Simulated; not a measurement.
# Sb6O4Li2, r2SCAN: a self-consistent calculation at fixed positions

Program: an electronic-structure code (development build), plane waves with its own PAW datasets. The cell is a known structure type with other elements put in, at an estimated volume, with no exact symmetry. It was generated, and needn't be a real material.

## Input

Lengths are in Å, energies in eV and positions fractional. Keys for the starting density, mixing and convergence are left out.

```yaml
crystal:
  lattice:
    - [-0.01179963, 0.00879239, 6.37217453]
    - [6.70154107, 0.00264031, -0.01237994]
    - [3.35886844, 5.53126913, -3.1845991]
  atoms:
    - { symbol: Sb, position: [0.516479, 0.978182, 0.515769] }
    - { symbol: Sb, position: [0.005202, 0.964132, 0.500792] }
    - { symbol: Sb, position: [0.985191, 0.503877, 0.495456] }
    - { symbol: Sb, position: [0.516146, 0.493289, 0.499244] }
    - { symbol: O, position: [0.109441, 0.237726, 0.187962] }
    - { symbol: O, position: [0.907925, 0.76676, 0.818015] }
    - { symbol: O, position: [0.408275, 0.385112, 0.820308] }
    - { symbol: O, position: [0.590388, 0.57891, 0.185526] }
    - { symbol: Sb, position: [0.978883, 0.019987, 0.974431] }
    - { symbol: Sb, position: [0.519357, 0.98562, 0.99116] }
    - { symbol: Li, position: [0.2639, 0.497343, 0.006919] }
    - { symbol: Li, position: [0.763934, 0.491583, 0.01289] }
kpoints:
  mp_grid: { grid: [3, 3, 3], shift: [0.0, 0.5, 0.5] }
magnetization:
  spin_polarized: false
scf:
  occupations: { method: fermi_dirac }
  lower_state_search: "off"
hamiltonian:
  pseudopotentials: { kind: paw }
  xc: r2scan
basis:
  ecutwfc: 500
```

## Result

- Free energy: -41676.2304 eV per cell, -3473.0192 eV per atom (its zero depends on the PAW datasets)
- Energy extrapolated to zero smearing: -41676.1712 eV per cell
- Valence electrons: 120
- k-points at the start of the run: 14
- Spin: not polarised

Electrons near each atom are the smooth valence density's integral over a sphere (radii in Å: Sb 1.40, O 0.95, Li 1.40). The spheres may overlap, only waves up to 11 Å⁻¹ are summed, and the values aren't ionic charges.

| Atom | Electrons |
|---|---|
| Sb 1 | 12.88 |
| Sb 2 | 12.87 |
| Sb 3 | 12.89 |
| Sb 4 | 12.88 |
| O 5 | 5.53 |
| O 6 | 5.58 |
| O 7 | 5.55 |
| O 8 | 5.60 |
| Sb 9 | 12.87 |
| Sb 10 | 12.91 |
| Li 11 | 2.72 |
| Li 12 | 2.65 |

Long-wave Fourier components of the smooth valence density, as its integral over the cell times exp(-iG·r), in electrons:

| h k l | d, Å | Re | Im |
|---|---|---|---|
| 0 1 1 | 5.735 | 12.5 | 0.31 |
| 0 1 0 | 5.731 | 11.5 | 2.57 |
| 0 0 1 | 5.534 | -11.1 | 3.05 |
| 1 0 0 | 5.529 | -0.34 | 5.84 |
| 1 0 -1 | 5.516 | 0.33 | -0.54 |
| 1 -1 -1 | 4.626 | 0.15 | 7.89 |
| 1 1 0 | 4.609 | -1.63 | 1.64 |
| 1 -1 0 | 3.552 | 15.8 | 0.61 |
| 1 -1 -2 | 3.547 | -16.2 | -1.15 |
| 1 1 1 | 3.546 | -16.2 | 0.66 |
| 1 1 -1 | 3.537 | 15.4 | 0.75 |
| 0 2 1 | 3.351 | -26.0 | -6.11 |
| 0 1 2 | 3.233 | 15.9 | 5.81 |
| 0 1 -1 | 3.231 | 15.9 | -8.18 |

This state isn't known to be the ground state.
